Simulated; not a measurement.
# S2CuY, PBE: a self-consistent calculation at fixed positions

Program: an electronic-structure code (development build), plane waves with its own PAW datasets. The cell is a known structure type with other elements put in, then strained and with its atoms displaced. It was generated, and needn't be a real material.

## Input

Lengths are in Å, energies in eV and positions fractional. Keys for the starting density, mixing and convergence are left out.

```yaml
crystal:
  lattice:
    - [1.894021, 3.295488, -0.018663]
    - [-1.898106, 3.297846, -0.02062]
    - [0.003196, -0.037046, 6.204822]
  atoms:
    - { symbol: S, position: [0.361452, 0.304803, 0.801285] }
    - { symbol: S, position: [0.657617, 0.685595, 0.255022] }
    - { symbol: Cu, position: [0.337816, 0.29746, 0.408642] }
    - { symbol: "Y", position: [0.018377, 0.009004, 0.999779] }
kpoints:
  mp_grid: { grid: [6, 6, 3], shift: [0.0, 0.0, 0.5] }
magnetization:
  spin_polarized: false
scf:
  occupations: { method: fermi_dirac, width: 0.0137 }
  lower_state_search: "off"
hamiltonian:
  pseudopotentials: { kind: paw }
  xc: pbe
basis:
  ecutwfc: 420
```

## Result

- Free energy: -12282.8870 eV per cell, -3070.7218 eV per atom (its zero depends on the PAW datasets)
- Energy extrapolated to zero smearing: -12282.8870 eV per cell
- Valence electrons: 42
- k-points at the start of the run: 56
- Spin: not polarised

Electrons near each atom are the smooth valence density's integral over a sphere (radii in Å: S 1.32, Cu 1.40, Y 1.40). The spheres may overlap, only waves up to 11 Å⁻¹ are summed, and the values aren't ionic charges.

| Atom | Electrons |
|---|---|
| S 1 | 5.60 |
| S 2 | 5.57 |
| Cu 3 | 18.57 |
| Y 4 | 9.14 |

Long-wave Fourier components of the smooth valence density, as its integral over the cell times exp(-iG·r), in electrons:

| h k l | d, Å | Re | Im |
|---|---|---|---|
| 0 0 1 | 6.205 | -4.52 | -9.79 |
| 1 1 0 | 3.296 | -7.57 | 10.5 |
| 0 1 0 | 3.289 | -0.90 | -14.9 |
| 1 0 0 | 3.285 | -5.88 | -13.3 |
| 0 0 2 | 3.102 | 6.51 | 15.4 |
| 1 1 -1 | 2.926 | 11.0 | -14.5 |
| 0 1 -1 | 2.914 | 11.2 | 7.93 |
| 1 0 -1 | 2.910 | 13.6 | 5.04 |
| 0 1 1 | 2.898 | 5.42 | 12.8 |
| 1 0 1 | 2.897 | 8.06 | 12.9 |
| 1 1 1 | 2.897 | 14.2 | -3.80 |
| 1 1 -2 | 2.273 | 10.8 | 11.4 |
| 0 1 -2 | 2.264 | -8.73 | -1.69 |
| 1 0 -2 | 2.261 | -8.04 | 1.48 |

This state isn't known to be the ground state.
